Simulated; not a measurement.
# Pd5Ba, a composed functional: a self-consistent calculation at fixed positions

Program: an electronic-structure code (development build), plane waves with its own PAW datasets. The cell is a known structure type with other elements put in, at an estimated volume. It was generated, and needn't be a real material.

## Input

Lengths are in Å, energies in eV and positions fractional. Keys for the starting density, mixing and convergence are left out.

```yaml
crystal:
  lattice:
    - [2.704545, 4.684407, 0.0]
    - [-2.704545, 4.684407, 0.0]
    - [0.0, 0.0, 4.281997]
  atoms:
    - { symbol: Pd, position: [0.5, 0.5, 0.5] }
    - { symbol: Pd, position: [0.5, 0.0, 0.5] }
    - { symbol: Pd, position: [0.0, 0.5, 0.5] }
    - { symbol: Pd, position: [0.3333, 0.3334, 0.0] }
    - { symbol: Pd, position: [0.6666, 0.6667, 0.0] }
    - { symbol: Ba, position: [0.0, 0.0, 0.0] }
kpoints:
  mp_grid: { grid: [4, 4, 4], shift: [0.0, 0.0, 0.5] }
magnetization:
  spin_polarized: false
scf:
  occupations: { method: fermi_dirac }
  lower_state_search: "off"
hamiltonian:
  pseudopotentials: { kind: paw }
  xc: { exchange: r2scan, correlation: pbe }
basis:
  ecutwfc: 500
```

## Result

- Free energy: -40892.4277 eV per cell, -6815.4046 eV per atom (its zero depends on the PAW datasets)
- Energy extrapolated to zero smearing: -40892.3339 eV per cell
- Valence electrons: 100
- k-points at the start of the run: 14
- Spin: not polarised

Electrons near each atom are the smooth valence density's integral over a sphere (radii in Å: Pd 1.40, Ba 1.40). The spheres may overlap, only waves up to 11 Å⁻¹ are summed, and the values aren't ionic charges.

| Atom | Electrons |
|---|---|
| Pd 1 | 17.46 |
| Pd 2 | 17.46 |
| Pd 3 | 17.46 |
| Pd 4 | 17.46 |
| Pd 5 | 17.46 |
| Ba 6 | 7.47 |

Long-wave Fourier components of the smooth valence density, as its integral over the cell times exp(-iG·r), in electrons:

| h k l | d, Å | Re | Im |
|---|---|---|---|
| 0 1 0 | 4.684 | -23.8 | 0.00 |
| 1 0 0 | 4.684 | -23.8 | 0.00 |
| 1 1 0 | 4.684 | -23.7 | 0.00 |
| 0 0 1 | 4.282 | -8.71 | 0.00 |
| 0 1 1 | 3.160 | 3.73 | 0.00 |
| 0 1 -1 | 3.160 | 3.73 | 0.00 |
| 1 0 1 | 3.160 | 3.73 | 0.00 |
| 1 0 -1 | 3.160 | 3.73 | 0.00 |
| 1 1 1 | 3.160 | 3.73 | 0.00 |
| 1 1 -1 | 3.160 | 3.73 | 0.00 |
| 1 -1 0 | 2.704 | 13.3 | 0.01 |
| 1 2 0 | 2.704 | 13.3 | -0.01 |
| 2 1 0 | 2.704 | 13.3 | 0.01 |
| 0 2 0 | 2.342 | 20.1 | 0.01 |

This state isn't known to be the ground state.
